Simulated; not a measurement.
# V4O10, a composed functional: a self-consistent calculation at fixed positions

Program: an electronic-structure code (development build), plane waves with its own PAW datasets. The cell is strained, with displaced atoms. It was generated, and needn't be a real material.

## Input

Lengths are in Å, energies in eV and positions fractional. Keys for the starting density, mixing and convergence are left out.

```yaml
crystal:
  lattice:
    - [11.54722439, -0.03656755, 0.06717164]
    - [-0.01388802, 4.36824184, 0.05690722]
    - [0.02077172, 0.046335, 3.60140959]
  atoms:
    - { symbol: V, position: [0.14985257, 0.09270528, 0.99313017], spin: 2.0 }
    - { symbol: V, position: [0.35211782, 0.90391872, 0.50085477], spin: 2.0 }
    - { symbol: V, position: [0.85185811, 0.09212372, 0.00285032], spin: 2.0 }
    - { symbol: V, position: [0.64856607, 0.8949902, 0.50656181], spin: 2.0 }
    - { symbol: O, position: [0.14776697, 0.45956688, 0.91122012], spin: 0.0 }
    - { symbol: O, position: [0.34906966, 0.54481686, 0.42511936], spin: 0.0 }
    - { symbol: O, position: [0.85119604, 0.4507084, 0.91176259], spin: 0.0 }
    - { symbol: O, position: [0.64894676, 0.54285815, 0.41867305], spin: 0.0 }
    - { symbol: O, position: [0.19700594, 0.03123931, 0.45553322], spin: 0.0 }
    - { symbol: O, position: [0.29803639, 0.97344131, 0.9686551], spin: 0.0 }
    - { symbol: O, position: [0.80113832, 0.02399834, 0.46044961], spin: 0.0 }
    - { symbol: O, position: [0.70249296, 0.96602866, 0.9650678], spin: 0.0 }
    - { symbol: O, position: [0.9987018, 0.07843932, 0.89149679], spin: 0.0 }
    - { symbol: O, position: [0.50341069, 0.92015406, 0.38625626], spin: 0.0 }
kpoints:
  mp_grid: { grid: [2, 4, 5], shift: [0.5, 0.0, 0.5] }
magnetization:
  spin_polarized: true
scf:
  occupations: { method: fermi_dirac }
hamiltonian:
  pseudopotentials: { kind: paw }
  xc:
    exchange: { pbe: { weight: 1.0, kappa: 0.996, mu: 0.2197 } }
    correlation: lda
basis:
  ecutwfc: 420
```

## Result

- Free energy: -17517.5786 eV per cell, -1251.2556 eV per atom (its zero depends on the PAW datasets)
- Energy extrapolated to zero smearing: -17517.5782 eV per cell
- Valence electrons: 112
- k-points at the start of the run: 20
- Spin: collinear, with every site's spin moment under 0.01 μB

Electrons near each atom are the smooth valence density's integral over a sphere (radii in Å: V 1.40, O 0.95). The spheres may overlap, only waves up to 11 Å⁻¹ are summed, and the values aren't ionic charges.

| Atom | Electrons |
|---|---|
| V 1 | 14.55 |
| V 2 | 14.30 |
| V 3 | 14.79 |
| V 4 | 14.66 |
| O 5 | 5.67 |
| O 6 | 5.70 |
| O 7 | 5.72 |
| O 8 | 5.73 |
| O 9 | 5.85 |
| O 10 | 5.86 |
| O 11 | 5.86 |
| O 12 | 5.86 |
| O 13 | 5.80 |
| O 14 | 5.80 |

Long-wave Fourier components of the smooth valence density, as its integral over the cell times exp(-iG·r), in electrons:

| h k l | d, Å | Re | Im |
|---|---|---|---|
| 1 0 0 | 11.546 | 0.34 | 0.16 |
| 2 0 0 | 5.773 | -26.5 | -0.20 |
| 0 1 0 | 4.367 | 42.4 | 0.96 |
| 1 -1 0 | 4.094 | 1.10 | 22.6 |
| 1 1 0 | 4.076 | -0.12 | -22.7 |
| 3 0 0 | 3.849 | -0.48 | 0.54 |
| 0 0 1 | 3.600 | -0.07 | 0.55 |
| 2 -1 0 | 3.494 | -10.7 | 0.69 |
| 2 1 0 | 3.472 | -9.29 | 0.08 |
| 1 0 1 | 3.449 | 32.8 | 10.5 |
| 1 0 -1 | 3.426 | 32.4 | -10.6 |
| 2 0 1 | 3.071 | 0.17 | 0.26 |
| 2 0 -1 | 3.039 | -0.59 | 0.34 |
| 3 -1 0 | 2.897 | -1.22 | -20.1 |

This state isn't known to be the ground state.
